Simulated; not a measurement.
# Te8W2Ni2, a composed functional: a self-consistent calculation at fixed positions

Program: an electronic-structure code (development build), plane waves with its own PAW datasets. The cell is a slab in vacuum. It was generated, and needn't be a real material.

## Input

Lengths are in Å, energies in eV and positions fractional. Keys for the starting density, mixing and convergence are left out.

```yaml
crystal:
  lattice:
    - [7.974987, 0.0, 0.0]
    - [-0.012188, -6.45657, 0.0]
    - [0.0, 0.0, 22.79839822]
  atoms:
    - { symbol: Te, position: [0.372884, 0.258401, 0.62716679] }
    - { symbol: Te, position: [0.375743, 0.746525, 0.59486697] }
    - { symbol: Te, position: [0.613273, 0.73721, 0.44301201] }
    - { symbol: Te, position: [0.61344, 0.249473, 0.47407631] }
    - { symbol: Te, position: [0.098163, 0.216453, 0.52632683] }
    - { symbol: Te, position: [0.11343, 0.788909, 0.39919916] }
    - { symbol: Te, position: [0.889543, 0.781679, 0.54555619] }
    - { symbol: Te, position: [0.888995, 0.211252, 0.37283321] }
    - { symbol: W, position: [0.177295, 0.995461, 0.61117598] }
    - { symbol: W, position: [0.816423, 0.995966, 0.46061092] }
    - { symbol: Ni, position: [0.648084, 0.490707, 0.61285263] }
    - { symbol: Ni, position: [0.34616, 0.494012, 0.46022342] }
kpoints:
  mp_grid: { grid: [3, 3, 1], shift: [0.5, 0.0, 0.0] }
magnetization:
  spin_polarized: false
scf:
  occupations: { method: gaussian, width: 0.0175 }
  lower_state_search: "off"
hamiltonian:
  pseudopotentials: { kind: paw }
  xc: { exchange: b88, correlation: lyp }
efield:
  axis: 3
  dipole_correction: true
  amplitude: -0.16
basis:
  ecutwfc: 420
```

## Result

- Free energy: -88481.1456 eV per cell, -7373.4288 eV per atom (its zero depends on the PAW datasets)
- Energy extrapolated to zero smearing: -88481.1454 eV per cell
- Valence electrons: 192
- k-points at the start of the run: 5
- Spin: not polarised

Electrons near each atom are the smooth valence density's integral over a sphere (radii in Å: Te 1.40, W 1.40, Ni 1.38). The spheres may overlap, only waves up to 11 Å⁻¹ are summed, and the values aren't ionic charges.

| Atom | Electrons |
|---|---|
| Te 1 | 14.34 |
| Te 2 | 14.35 |
| Te 3 | 14.31 |
| Te 4 | 14.32 |
| Te 5 | 14.18 |
| Te 6 | 13.94 |
| Te 7 | 14.24 |
| Te 8 | 14.11 |
| W 9 | 12.87 |
| W 10 | 13.03 |
| Ni 11 | 17.08 |
| Ni 12 | 17.14 |

Long-wave Fourier components of the smooth valence density, as its integral over the cell times exp(-iG·r), in electrons:

| h k l | d, Å | Re | Im |
|---|---|---|---|
| 0 0 1 | 22.798 | -164 | 11.2 |
| 0 0 2 | 11.399 | 94.8 | -13.7 |
| 1 0 0 | 7.975 | -6.59 | -1.14 |
| 0 0 3 | 7.599 | -19.2 | 4.07 |
| 1 0 1 | 7.528 | 21.0 | -20.0 |
| 1 0 -1 | 7.528 | -9.61 | 17.5 |
| 1 0 2 | 6.535 | -25.3 | 29.3 |
| 1 0 -2 | 6.535 | 18.7 | -15.7 |
| 0 1 0 | 6.457 | 0.71 | -0.88 |
| 0 1 1 | 6.212 | 1.38 | -6.98 |
| 0 1 -1 | 6.212 | -2.30 | 4.02 |
| 0 0 4 | 5.700 | -30.2 | 13.8 |
| 0 1 2 | 5.618 | -2.40 | 12.2 |
| 0 1 -2 | 5.618 | 2.52 | -1.55 |

This state isn't known to be the ground state.
